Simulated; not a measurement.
# BaHSiRh, r2SCAN with spin-orbit coupling: a self-consistent calculation at fixed positions

Program: an electronic-structure code (development build), plane waves with its own PAW datasets. The cell is a known structure type with other elements put in, at an estimated volume. It was generated, and needn't be a real material.

## Input

Lengths are in Å, energies in eV and positions fractional. Keys for the starting density, mixing and convergence are left out.

```yaml
crystal:
  lattice:
    - [4.191505, 0.0, 0.0]
    - [-2.095753, 3.629952, 0.0]
    - [0.0, 0.0, 5.135532]
  atoms:
    - { symbol: Ba, position: [0.0, 0.0, 0.0] }
    - { symbol: H, position: [0.6667, 0.3333, 0.8759] }
    - { symbol: Si, position: [0.3333, 0.6667, 0.4555] }
    - { symbol: Rh, position: [0.6667, 0.3333, 0.5423] }
kpoints:
  mp_grid: { grid: [5, 5, 4], shift: [0.0, 0.0, 0.5] }
magnetization:
  noncollinear: true
  spin_orbit: true
scf:
  occupations: { method: fermi_dirac, width: 0.0565 }
hamiltonian:
  pseudopotentials: { kind: paw_fr }
  xc: r2scan
basis:
  ecutwfc: 500
```

## Result

- Free energy: -13016.3802 eV per cell, -3254.0951 eV per atom (its zero depends on the PAW datasets)
- Energy extrapolated to zero smearing: -13016.3741 eV per cell
- Valence electrons: 32
- k-points at the start of the run: 30
- Spin: spinor wavefunctions, with every site's spin moment under 0.01 μB

Electrons near each atom are the smooth valence density's integral over a sphere (radii in Å: Ba 1.40, H 0.66, Si 1.40, Rh 1.40). The spheres may overlap, only waves up to 11 Å⁻¹ are summed, and the values aren't ionic charges.

| Atom | Electrons |
|---|---|
| Ba 1 | 7.42 |
| H 2 | 0.71 |
| Si 3 | 3.34 |
| Rh 4 | 16.37 |

Long-wave Fourier components of the smooth valence density, as its integral over the cell times exp(-iG·r), in electrons:

| h k l | d, Å | Re | Im |
|---|---|---|---|
| 0 0 1 | 5.136 | -9.24 | 3.66 |
| 0 1 0 | 3.630 | -2.72 | -9.99 |
| 1 0 0 | 3.630 | -2.72 | 9.99 |
| 1 -1 0 | 3.630 | -2.73 | -9.98 |
| 0 1 1 | 2.964 | 11.8 | 6.04 |
| 0 1 -1 | 2.964 | 5.59 | 9.02 |
| 1 0 1 | 2.964 | 5.59 | -9.02 |
| 1 0 -1 | 2.964 | 11.8 | -6.04 |
| 1 -1 1 | 2.964 | 11.8 | 6.04 |
| 1 -1 -1 | 2.964 | 5.60 | 9.02 |
| 0 0 2 | 2.568 | 10.7 | -3.71 |
| 0 1 2 | 2.096 | -4.61 | -3.71 |
| 0 1 -2 | 2.096 | 0.90 | -6.79 |
| 1 0 2 | 2.096 | 0.90 | 6.79 |

This state isn't known to be the ground state.
